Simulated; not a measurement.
# Sb3AuI2, a composed functional: a self-consistent calculation at fixed positions

Program: an electronic-structure code (development build), plane waves with its own PAW datasets. The cell is a known structure type with other elements put in, then strained and with its atoms displaced. It was generated, and needn't be a real material.

## Input

Lengths are in Å, energies in eV and positions fractional. Keys for the starting density, mixing and convergence are left out.

```yaml
crystal:
  lattice:
    - [4.346578, 0.046516, -0.042433]
    - [0.046516, 4.370654, -0.002642]
    - [-0.092998, -0.00579, 9.629763]
  atoms:
    - { symbol: Sb, position: [0.506426, 0.512567, 0.01668] }
    - { symbol: Au, position: [0.00736, 0.017213, 0.993759] }
    - { symbol: I, position: [0.006186, 0.496246, 0.741918] }
    - { symbol: I, position: [0.522609, 0.995238, 0.283012] }
    - { symbol: Sb, position: [0.99772, 0.521629, 0.38324] }
    - { symbol: Sb, position: [0.47057, 0.00763, 0.607571] }
kpoints:
  mp_grid: { grid: [4, 4, 2], shift: [0.0, 0.5, 0.5] }
magnetization:
  spin_polarized: false
scf:
  occupations: { method: fermi_dirac }
  lower_state_search: "off"
hamiltonian:
  pseudopotentials: { kind: paw }
  xc: { exchange: r2scan, correlation: pbe }
basis:
  ecutwfc: 500
```

## Result

- Free energy: -47708.4846 eV per cell, -7951.4141 eV per atom (its zero depends on the PAW datasets)
- Energy extrapolated to zero smearing: -47708.3967 eV per cell
- Valence electrons: 98
- k-points at the start of the run: 16
- Spin: not polarised

Electrons near each atom are the smooth valence density's integral over a sphere (radii in Å: Sb 1.40, Au 1.40, I 1.40). The spheres may overlap, only waves up to 11 Å⁻¹ are summed, and the values aren't ionic charges.

| Atom | Electrons |
|---|---|
| Sb 1 | 12.84 |
| Au 2 | 17.70 |
| I 3 | 15.01 |
| I 4 | 15.03 |
| Sb 5 | 12.84 |
| Sb 6 | 12.80 |

Long-wave Fourier components of the smooth valence density, as its integral over the cell times exp(-iG·r), in electrons:

| h k l | d, Å | Re | Im |
|---|---|---|---|
| 0 0 1 | 9.628 | 6.55 | -1.05 |
| 0 0 2 | 4.814 | 5.17 | 3.04 |
| 0 1 0 | 4.370 | 3.72 | 0.34 |
| 1 0 0 | 4.345 | 4.11 | -0.84 |
| 1 0 -1 | 3.990 | 2.25 | -11.3 |
| 0 1 -1 | 3.981 | -0.80 | 7.42 |
| 0 1 1 | 3.978 | 3.35 | -10.3 |
| 1 0 1 | 3.932 | 9.28 | 12.9 |
| 1 0 -2 | 3.257 | 3.71 | -17.4 |
| 0 1 -2 | 3.237 | 6.85 | 9.35 |
| 0 1 2 | 3.234 | 3.66 | -10.6 |
| 0 0 3 | 3.209 | 38.5 | -2.49 |
| 1 0 2 | 3.195 | -0.99 | 14.0 |
| 1 1 0 | 3.115 | -17.6 | -1.75 |

This state isn't known to be the ground state.
